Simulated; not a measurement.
# TmS2Rb, r2SCAN +U: a self-consistent calculation at fixed positions

Program: an electronic-structure code (development build), plane waves with its own PAW datasets. The cell matches entry 4030788 of the Crystallography Open Database, at 0.977 times its volume per atom.

## Input

Lengths are in Å, energies in eV and positions fractional. Keys for the starting density, mixing and convergence are left out.

```yaml
crystal:
  lattice:
    - [1.994169, 3.454, 0.0]
    - [-1.994169, 3.454, 0.0]
    - [-1.994169, 1.15133, 7.552713]
  atoms:
    - { symbol: Tm, position: [0.5, 0.0, 0.5] }
    - { symbol: S, position: [0.2305, 0.539, 0.6915] }
    - { symbol: S, position: [0.7695, 0.461, 0.3085] }
    - { symbol: Rb, position: [0.0, 0.0, 0.0] }
kpoints:
  mp_grid: { grid: [5, 5, 3], shift: [0.0, 0.5, 0.0] }
magnetization:
  spin_polarized: false
scf:
  occupations: { method: fermi_dirac }
hamiltonian:
  pseudopotentials: { kind: paw }
  xc: r2scan
  hubbard: { projectors: atomic, sites: [{ species: Tm, l: f, u_eff: 5.14 }] }
basis:
  ecutwfc: 500
```

## Result

- Free energy: -18018.0247 eV per cell, -4504.5062 eV per atom (its zero depends on the PAW datasets)
- Energy extrapolated to zero smearing: -18018.0122 eV per cell
- Valence electrons: 44
- k-points at the start of the run: 24
- Spin: not polarised

Electrons near each atom are the smooth valence density's integral over a sphere (radii in Å: Tm 1.40, S 1.32, Rb 1.40). The spheres may overlap, only waves up to 11 Å⁻¹ are summed, and the values aren't ionic charges.

| Atom | Electrons |
|---|---|
| Tm 1 | 20.69 |
| S 2 | 5.43 |
| S 3 | 5.43 |
| Rb 4 | 7.49 |

Eigenvalues of the Hubbard occupation matrices (for one spin):

- Tm 1 4f: 0.11 1.00 1.00 1.00 1.00 1.00 1.00

Long-wave Fourier components of the smooth valence density, as its integral over the cell times exp(-iG·r), in electrons:

| h k l | d, Å | Re | Im |
|---|---|---|---|
| 0 0 1 | 7.553 | -17.4 | 0.00 |
| 0 0 2 | 3.776 | 17.2 | 0.00 |
| 0 1 1 | 3.415 | -11.0 | 0.00 |
| 1 0 0 | 3.415 | -11.0 | 0.00 |
| 1 1 0 | 3.415 | -11.0 | 0.00 |
| 0 1 0 | 3.304 | 15.0 | 0.00 |
| 1 0 -1 | 3.304 | 15.0 | 0.00 |
| 1 1 1 | 3.304 | 15.0 | 0.00 |
| 0 1 2 | 2.949 | 24.2 | 0.00 |
| 1 0 1 | 2.949 | 24.2 | 0.00 |
| 1 1 -1 | 2.949 | 24.2 | 0.00 |
| 1 1 2 | 2.747 | -8.52 | 0.00 |
| 0 1 -1 | 2.747 | -8.52 | 0.00 |
| 1 0 -2 | 2.747 | -8.52 | 0.00 |

This state isn't known to be the ground state.
